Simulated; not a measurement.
# B4Lu2, r2SCAN: a self-consistent calculation at fixed positions

Program: an electronic-structure code (development build), plane waves with its own PAW datasets. The cell is strained, with displaced atoms. It was generated, and needn't be a real material.

## Input

Lengths are in Å, energies in eV and positions fractional. Keys for the starting density, mixing and convergence are left out.

```yaml
crystal:
  lattice:
    - [4.599972, 2.635017, -0.001503]
    - [-1.584806, 2.724186, -0.016014]
    - [0.008288, -0.016338, 3.796012]
  atoms:
    - { symbol: B, position: [0.156684, 0.490681, 0.445878] }
    - { symbol: B, position: [0.615892, 0.998224, 0.504072] }
    - { symbol: B, position: [0.345054, 0.981361, 0.490196] }
    - { symbol: B, position: [0.815177, 0.460231, 0.502272] }
    - { symbol: Lu, position: [0.025724, 0.986729, 0.977691] }
    - { symbol: Lu, position: [0.522038, 0.552192, 0.98972] }
kpoints:
  mp_grid: { grid: [4, 6, 5], shift: [0.5, 0.5, 0.5] }
magnetization:
  spin_polarized: false
scf:
  occupations: { method: fermi_dirac, width: 0.0166 }
  lower_state_search: "off"
hamiltonian:
  pseudopotentials: { kind: paw }
  xc: r2scan
basis:
  ecutwfc: 500
```

## Result

- Free energy: -30116.0031 eV per cell, -5019.3338 eV per atom (its zero depends on the PAW datasets)
- Energy extrapolated to zero smearing: -30116.0020 eV per cell
- Valence electrons: 62
- k-points at the start of the run: 60
- Spin: not polarised

Electrons near each atom are the smooth valence density's integral over a sphere (radii in Å: B 1.15, Lu 1.40). The spheres may overlap, only waves up to 11 Å⁻¹ are summed, and the values aren't ionic charges.

| Atom | Electrons |
|---|---|
| B 1 | 3.14 |
| B 2 | 3.55 |
| B 3 | 3.58 |
| B 4 | 3.10 |
| Lu 5 | 23.28 |
| Lu 6 | 23.41 |

Long-wave Fourier components of the smooth valence density, as the integral over the cell of the density times exp(-iG·r), in electrons:

| h k l | d, Å | Re | Im |
|---|---|---|---|
| 1 0 0 | 5.301 | -0.95 | -0.69 |
| 0 0 1 | 3.796 | 31.1 | 3.30 |
| 0 1 0 | 3.151 | 0.90 | 6.93 |
| 1 0 -1 | 3.087 | 0.82 | -1.39 |
| 1 0 1 | 3.085 | 0.13 | 0.72 |
| 1 -1 0 | 2.717 | 28.4 | -0.88 |
| 1 1 0 | 2.701 | 28.0 | -9.07 |
| 2 0 0 | 2.651 | 28.9 | -9.74 |
| 0 1 -1 | 2.437 | 0.88 | 4.74 |
| 0 1 1 | 2.413 | -0.13 | 7.58 |
| 1 -1 1 | 2.218 | 29.3 | 2.24 |
| 1 1 -1 | 2.210 | 26.7 | -9.74 |
| 1 -1 -1 | 2.201 | 28.1 | -3.52 |
| 1 1 1 | 2.192 | 27.9 | -3.98 |

This state isn't known to be the ground state.
